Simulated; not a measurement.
# F6NaBiCs2O, a composed functional: a self-consistent calculation at fixed positions

Program: an electronic-structure code (development build), plane waves with its own PAW datasets. The cell is a crystal's, with a point defect. It was generated, and needn't be a real material.

## Input

Lengths are in Å, energies in eV and positions fractional. Keys for the starting density, mixing and convergence are left out.

```yaml
crystal:
  lattice:
    - [0.052437, 4.468842, 4.499429]
    - [4.81074, -0.111528, 4.663394]
    - [4.76229, 4.584358, -0.063079]
  atoms:
    - { symbol: F, position: [0.771815, 0.247706, 0.221889] }
    - { symbol: F, position: [0.242249, 0.749045, 0.245372] }
    - { symbol: F, position: [0.236454, 0.754685, 0.773113] }
    - { symbol: F, position: [0.763994, 0.21955, 0.784509] }
    - { symbol: F, position: [0.242666, 0.239268, 0.756673] }
    - { symbol: F, position: [0.743995, 0.779674, 0.235465] }
    - { symbol: Na, position: [0.505574, 0.500162, 0.495237] }
    - { symbol: Bi, position: [0.000243, 0.010676, 0.001455] }
    - { symbol: Cs, position: [0.245659, 0.250043, 0.249198] }
    - { symbol: Cs, position: [0.748559, 0.754557, 0.746053] }
    - { symbol: O, position: [0.905291, 0.083327, 0.734813] }
kpoints:
  mp_grid: { grid: [4, 4, 4], shift: [0.0, 0.5, 0.5] }
magnetization:
  spin_polarized: false
scf:
  occupations: { method: methfessel_paxton, width: 0.0145 }
  lower_state_search: "off"
hamiltonian:
  pseudopotentials: { kind: paw }
  xc: { exchange: r2scan, correlation: pbesol }
basis:
  ecutwfc: 500
```

## Result

- Free energy: -30739.3904 eV per cell, -2794.4900 eV per atom (its zero depends on the PAW datasets)
- Energy extrapolated to zero smearing: -30739.3904 eV per cell
- Valence electrons: 90
- k-points at the start of the run: 32
- Spin: not polarised

Electrons near each atom are the smooth valence density's integral over a sphere (radii in Å: F 0.96, Na 1.40, Bi 1.40, Cs 1.40, O 0.95). The spheres may overlap, only waves up to 11 Å⁻¹ are summed, and the values aren't ionic charges.

| Atom | Electrons |
|---|---|
| F 1 | 6.76 |
| F 2 | 6.74 |
| F 3 | 6.75 |
| F 4 | 8.28 |
| F 5 | 6.75 |
| F 6 | 6.74 |
| Na 7 | 8.22 |
| Bi 8 | 13.15 |
| Cs 9 | 6.70 |
| Cs 10 | 6.71 |
| O 11 | 7.77 |

Long-wave Fourier components of the smooth valence density, as its integral over the cell times exp(-iG·r), in electrons:

| h k l | d, Å | Re | Im |
|---|---|---|---|
| 0 1 0 | 5.495 | 12.0 | -3.07 |
| 0 0 1 | 5.421 | 7.75 | 4.71 |
| 1 1 1 | 5.317 | 5.70 | 4.22 |
| 1 0 0 | 5.239 | 10.8 | 2.86 |
| 0 1 1 | 4.760 | 22.4 | 3.75 |
| 1 1 0 | 4.608 | 25.6 | 0.12 |
| 1 0 1 | 4.578 | 17.8 | 5.73 |
| 1 2 1 | 3.347 | 12.6 | 5.00 |
| 0 1 -1 | 3.331 | 9.25 | -6.18 |
| 1 1 2 | 3.302 | 7.26 | -0.06 |
| 1 -1 0 | 3.297 | 13.7 | 7.43 |
| 1 0 -1 | 3.276 | 13.1 | -3.34 |
| 2 1 1 | 3.170 | 7.58 | 1.93 |
| 0 2 1 | 2.881 | 4.62 | 1.55 |

This state isn't known to be the ground state.
